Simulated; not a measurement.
# Na2I2, PBE: a self-consistent calculation at fixed positions

Program: an electronic-structure code (development build), plane waves with its own PAW datasets. The cell is strained, with displaced atoms. It was generated, and needn't be a real material.

## Input

Lengths are in Å, energies in eV and positions fractional. Keys for the starting density, mixing and convergence are left out.

```yaml
crystal:
  lattice:
    - [-6.406849, 3.080764, 3.188296]
    - [3.259592, 0.071194, 3.229437]
    - [3.289246, 3.210868, 0.04154]
  atoms:
    - { symbol: Na, position: [0.021207, 0.025367, 0.01677] }
    - { symbol: Na, position: [0.526376, 0.463974, 0.553365] }
    - { symbol: I, position: [0.254371, 0.804989, 0.726124] }
    - { symbol: I, position: [0.755117, 0.190524, 0.275989] }
kpoints:
  mp_grid: { grid: [3, 5, 5], shift: [0.5, 0.5, 0.5] }
magnetization:
  spin_polarized: false
scf:
  occupations: { method: gaussian, width: 0.0304 }
  lower_state_search: "off"
hamiltonian:
  pseudopotentials: { kind: paw }
  xc: pbe
basis:
  ecutwfc: 420
```

## Result

- Free energy: -18003.6275 eV per cell, -4500.9069 eV per atom (its zero depends on the PAW datasets)
- Energy extrapolated to zero smearing: -18003.6275 eV per cell
- Valence electrons: 52
- k-points at the start of the run: 38
- Spin: not polarised

Electrons near each atom are the smooth valence density's integral over a sphere (radii in Å: Na 1.40, I 1.40). The spheres may overlap, only waves up to 11 Å⁻¹ are summed, and the values aren't ionic charges.

| Atom | Electrons |
|---|---|
| Na 1 | 8.22 |
| Na 2 | 8.23 |
| I 3 | 15.16 |
| I 4 | 15.17 |

Long-wave Fourier components of the smooth valence density, as its integral over the cell times exp(-iG·r), in electrons:

| h k l | d, Å | Re | Im |
|---|---|---|---|
| 1 0 0 | 7.318 | 0.11 | 0.26 |
| 1 -1 -1 | 3.945 | -5.12 | 1.56 |
| 0 1 0 | 3.855 | 8.72 | -2.66 |
| 0 0 1 | 3.838 | -3.45 | 1.64 |
| 0 1 1 | 3.768 | -9.55 | -2.86 |
| 1 0 -1 | 3.704 | -9.36 | 1.57 |
| 2 0 0 | 3.659 | -10.0 | -2.81 |
| 1 -1 0 | 3.658 | -8.38 | -1.58 |
| 2 -1 -1 | 3.237 | 34.6 | -2.94 |
| 1 1 0 | 3.208 | 33.4 | -1.87 |
| 1 0 1 | 3.159 | 33.4 | -5.62 |
| 1 1 1 | 2.962 | 3.74 | -0.86 |
| 2 0 -1 | 2.946 | 2.93 | -1.25 |
| 2 -1 0 | 2.892 | -6.02 | 3.29 |

This state isn't known to be the ground state.
